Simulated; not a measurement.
# CH4, PBE: a self-consistent calculation at fixed positions

Program: an electronic-structure code (development build), plane waves with its own PAW datasets. The system is an isolated atom, molecule or cluster in a periodic box.

## Input

Lengths are in Å, energies in eV and positions fractional. Keys for the starting density, mixing and convergence are left out.

```yaml
crystal:
  lattice:
    - [11.08713, 0.0, 0.0]
    - [0.0, 11.111073, 0.0]
    - [0.0, 0.0, 11.049702]
  atoms:
    - { symbol: C, position: [0.511704467, 0.510356825, 0.503033603] }
    - { symbol: H, position: [0.431172429, 0.479729554, 0.567367088] }
    - { symbol: H, position: [0.568827571, 0.555277303, 0.543626547] }
    - { symbol: H, position: [0.450491368, 0.569756673, 0.432632912] }
    - { symbol: H, position: [0.532917516, 0.430243327, 0.454916297] }
kpoints:
  mp_grid: { grid: [1, 1, 1], shift: [0.0, 0.0, 0.0] }
magnetization:
  spin_polarized: false
scf:
  occupations: { method: gaussian, width: 0.0249 }
  lower_state_search: "off"
hamiltonian:
  pseudopotentials: { kind: paw }
  xc: pbe
basis:
  ecutwfc: 420
```

## Result

- Free energy: -314.5767 eV per cell, -62.9153 eV per atom (its zero depends on the PAW datasets)
- Energy extrapolated to zero smearing: -314.5767 eV per cell
- Valence electrons: 8
- k-points at the start of the run: 1
- Spin: not polarised

Electrons near each atom are the smooth valence density's integral over a sphere (radii in Å: C 1.06, H 0.66). The spheres may overlap, only waves up to 11 Å⁻¹ are summed, and the values aren't ionic charges.

| Atom | Electrons |
|---|---|
| C 1 | 4.58 |
| H 2 | 0.76 |
| H 3 | 1.11 |
| H 4 | 0.73 |
| H 5 | 0.90 |

Long-wave Fourier components of the smooth valence density, as its integral over the cell times exp(-iG·r), in electrons:

| h k l | d, Å | Re | Im |
|---|---|---|---|
| 0 1 0 | 11.111 | -7.47 | 0.46 |
| 1 0 0 | 11.087 | -7.47 | 0.19 |
| 0 0 1 | 11.050 | -7.47 | 0.06 |
| 1 1 0 | 7.848 | 6.99 | -0.59 |
| 1 -1 0 | 7.848 | 6.97 | 0.25 |
| 0 1 1 | 7.835 | 7.01 | -0.53 |
| 0 1 -1 | 7.835 | 6.96 | -0.32 |
| 1 0 1 | 7.827 | 6.99 | -0.25 |
| 1 0 -1 | 7.827 | 6.99 | -0.18 |
| 1 1 1 | 6.399 | -6.56 | 0.55 |
| 1 1 -1 | 6.399 | -6.51 | 0.62 |
| 1 -1 1 | 6.399 | -6.51 | -0.01 |
| 1 -1 -1 | 6.399 | -6.55 | -0.36 |
| 0 2 0 | 5.556 | 6.08 | -0.79 |

This state isn't known to be the ground state.
